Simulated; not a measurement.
# Co2F4, PBE: a self-consistent calculation at fixed positions

Program: an electronic-structure code (development build), plane waves with its own PAW datasets. The cell is strained, with displaced atoms. It was generated, and needn't be a real material.

## Input

Lengths are in Å, energies in eV and positions fractional. Keys for the starting density, mixing and convergence are left out.

```yaml
crystal:
  lattice:
    - [4.722082, -0.002366, -9.3e-05]
    - [-0.002366, 4.716167, -0.002156]
    - [-6.3e-05, -0.001461, 3.192536]
  atoms:
    - { symbol: Co, position: [0.994574, 0.99544, 0.991717] }
    - { symbol: Co, position: [0.513365, 0.493772, 0.534864] }
    - { symbol: F, position: [0.293274, 0.289602, 0.00016] }
    - { symbol: F, position: [0.187246, 0.795699, 0.516185] }
    - { symbol: F, position: [0.708194, 0.695382, 0.012799] }
    - { symbol: F, position: [0.799813, 0.185332, 0.511131] }
kpoints:
  mp_grid: { grid: [4, 4, 6], shift: [0.5, 0.5, 0.0] }
magnetization:
  spin_polarized: false
scf:
  occupations: { method: gaussian, width: 0.0506 }
  lower_state_search: "off"
hamiltonian:
  pseudopotentials: { kind: paw }
  xc: pbe
basis:
  ecutwfc: 420
```

## Result

- Free energy: -13482.7937 eV per cell, -2247.1323 eV per atom (its zero depends on the PAW datasets)
- Energy extrapolated to zero smearing: -13482.7889 eV per cell
- Valence electrons: 62
- k-points at the start of the run: 48
- Spin: not polarised

Electrons near each atom are the smooth valence density's integral over a sphere (radii in Å: Co 1.39, F 0.96). The spheres may overlap, only waves up to 11 Å⁻¹ are summed, and the values aren't ionic charges.

| Atom | Electrons |
|---|---|
| Co 1 | 16.70 |
| Co 2 | 16.44 |
| F 3 | 6.68 |
| F 4 | 6.68 |
| F 5 | 6.70 |
| F 6 | 6.70 |

Long-wave Fourier components of the smooth valence density, as the integral over the cell of the density times exp(-iG·r), in electrons:

| h k l | d, Å | Re | Im |
|---|---|---|---|
| 1 0 0 | 4.722 | 1.08 | 1.89 |
| 0 1 0 | 4.716 | 0.60 | -0.07 |
| 1 -1 0 | 3.339 | 28.6 | -1.97 |
| 1 1 0 | 3.335 | 27.7 | 0.97 |
| 0 0 1 | 3.192 | 0.31 | 3.99 |
| 0 1 -1 | 2.645 | 16.4 | 1.94 |
| 1 0 -1 | 2.645 | 16.6 | 0.79 |
| 1 0 1 | 2.645 | 17.2 | -2.24 |
| 0 1 1 | 2.643 | 17.0 | -1.08 |
| 2 0 0 | 2.361 | 6.69 | -1.59 |
| 0 2 0 | 2.358 | 7.08 | -0.09 |
| 1 -1 1 | 2.308 | 16.7 | 2.68 |
| 1 1 -1 | 2.307 | -16.2 | -4.06 |
| 1 -1 -1 | 2.307 | 16.0 | -1.18 |

This state isn't known to be the ground state. Spin polarisation was switched off, and a magnetic state may lie much lower.
